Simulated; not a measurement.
# Pt2YSi2, a composed functional: a self-consistent calculation at fixed positions

Program: an electronic-structure code (development build), plane waves with its own PAW datasets. The cell is a known structure type with other elements put in, then strained and with its atoms displaced. It was generated, and needn't be a real material.

## Input

Lengths are in Å, energies in eV and positions fractional. Keys for the starting density, mixing and convergence are left out.

```yaml
crystal:
  lattice:
    - [0.044757, 4.1446, 0.03053]
    - [4.034716, 0.044757, -0.036172]
    - [2.084363, 2.057012, -5.031493]
  atoms:
    - { symbol: Pt, position: [0.731736, 0.259524, 0.48797] }
    - { symbol: Pt, position: [0.251684, 0.735423, 0.495227] }
    - { symbol: "Y", position: [0.980843, 0.001791, 0.025164] }
    - { symbol: Si, position: [0.393781, 0.372731, 0.256906] }
    - { symbol: Si, position: [0.671005, 0.672548, 0.700687] }
kpoints:
  mp_grid: { grid: [3, 3, 2], shift: [0, 0, 0] }
magnetization:
  spin_polarized: false
scf:
  occupations: { method: gaussian, width: 0.0727 }
hamiltonian:
  pseudopotentials: { kind: paw }
  xc: { exchange: pbesol, correlation: pbesol, exx: { coeff: 0.309 } }
basis:
  ecutwfc: 420
```

## Result

The hybrid ran on the mesh above. Its free energy and density were then corrected to a 5×5×4 mesh, by adding the change that a PBEsol run showed between the two meshes.

- Free energy: -29937.7598 eV per cell, -5987.5520 eV per atom (its zero depends on the PAW datasets)
- Valence electrons: 55
- k-points at the start of the run: 10
- Spin: not polarised

Electrons near each atom are the smooth valence density's integral over a sphere (radii in Å: Pt 1.40, Y 1.40, Si 1.40). The spheres may overlap, only waves up to 11 Å⁻¹ are summed, and the values aren't ionic charges.

| Atom | Electrons |
|---|---|
| Pt 1 | 17.63 |
| Pt 2 | 17.57 |
| Y 3 | 8.80 |
| Si 4 | 4.13 |
| Si 5 | 4.23 |

Long-wave Fourier components of the smooth valence density, as its integral over the cell times exp(-iG·r), in electrons:

| h k l | d, Å | Re | Im |
|---|---|---|---|
| 0 0 1 | 5.028 | -22.6 | -2.97 |
| 1 0 0 | 3.852 | 2.63 | 1.21 |
| 1 0 1 | 3.811 | 6.52 | 0.17 |
| 0 1 1 | 3.767 | 5.34 | -1.00 |
| 0 1 0 | 3.720 | 2.48 | 0.18 |
| 1 1 1 | 2.923 | -14.3 | -3.32 |
| 1 -1 0 | 2.859 | -14.0 | -0.25 |
| 1 0 -1 | 2.625 | 6.04 | 0.80 |
| 0 1 2 | 2.601 | 4.60 | -1.35 |
| 1 0 2 | 2.587 | 3.31 | -1.12 |
| 0 1 -1 | 2.555 | 6.96 | 0.25 |
| 1 1 2 | 2.529 | 21.7 | 2.36 |
| 1 1 0 | 2.524 | 21.8 | 1.85 |
| 0 0 2 | 2.514 | 20.6 | 0.31 |

This state isn't known to be the ground state.
